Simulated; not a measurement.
# LaB2Co2, LDA with spin-orbit coupling: a self-consistent calculation at fixed positions

Program: an electronic-structure code (development build), plane waves with its own PAW datasets. The cell is a known structure type with other elements put in, at an estimated volume. It was generated, and needn't be a real material.

## Input

Lengths are in Å, energies in eV and positions fractional. Keys for the starting density, mixing and convergence are left out.

```yaml
crystal:
  lattice:
    - [0.0, 3.73252174, 0.0]
    - [3.73252174, 0.0, 0.0]
    - [1.86626087, 1.86626087, -4.6819094]
  atoms:
    - { symbol: La, position: [0.0, 0.0, 0.0] }
    - { symbol: B, position: [0.38, 0.38, 0.24] }
    - { symbol: B, position: [0.62, 0.62, 0.76] }
    - { symbol: Co, position: [0.75, 0.25, 0.5], spin: 3, spin_axis: [0.34724, 0.34724, -0.87112] }
    - { symbol: Co, position: [0.25, 0.75, 0.5], spin: 3, spin_axis: [0.34724, 0.34724, -0.87112] }
kpoints:
  mp_grid: { grid: [5, 5, 4], shift: [0.5, 0.5, 0.0] }
magnetization:
  noncollinear: true
  spin_orbit: true
scf:
  occupations: { method: fermi_dirac, width: 0.0377 }
hamiltonian:
  pseudopotentials: { kind: paw_fr }
  xc: lda
basis:
  ecutwfc: 420
```

## Result

- Free energy: -16507.8117 eV per cell, -3301.5623 eV per atom (its zero depends on the PAW datasets)
- Energy extrapolated to zero smearing: -16507.8055 eV per cell
- Valence electrons: 51
- k-points at the start of the run: 33
- Spin: spinor wavefunctions, with every site's spin moment under 0.01 μB

Electrons near each atom are the smooth valence density's integral over a sphere (radii in Å: La 1.40, B 1.15, Co 1.39). The spheres may overlap, only waves up to 11 Å⁻¹ are summed, and the values aren't ionic charges.

| Atom | Electrons |
|---|---|
| La 1 | 8.41 |
| B 2 | 2.67 |
| B 3 | 2.67 |
| Co 4 | 17.02 |
| Co 5 | 17.02 |

Long-wave Fourier components of the smooth valence density, as its integral over the cell times exp(-iG·r), in electrons:

| h k l | d, Å | Re | Im |
|---|---|---|---|
| 0 0 1 | 4.682 | -22.5 | 0.00 |
| 0 1 0 | 3.467 | 2.64 | 0.00 |
| 0 1 1 | 3.467 | 2.64 | 0.00 |
| 1 0 0 | 3.467 | 2.64 | 0.00 |
| 1 0 1 | 3.467 | 2.64 | 0.00 |
| 1 1 1 | 2.639 | -18.2 | 0.00 |
| 1 -1 0 | 2.639 | -18.2 | 0.00 |
| 0 1 2 | 2.394 | 3.57 | 0.00 |
| 0 1 -1 | 2.394 | 3.57 | 0.00 |
| 1 0 2 | 2.394 | 3.57 | 0.00 |
| 1 0 -1 | 2.394 | 3.57 | 0.00 |
| 0 0 2 | 2.341 | 22.3 | 0.00 |
| 1 1 0 | 2.299 | 23.7 | 0.00 |
| 1 1 2 | 2.299 | 23.7 | 0.00 |

This state isn't known to be the ground state.
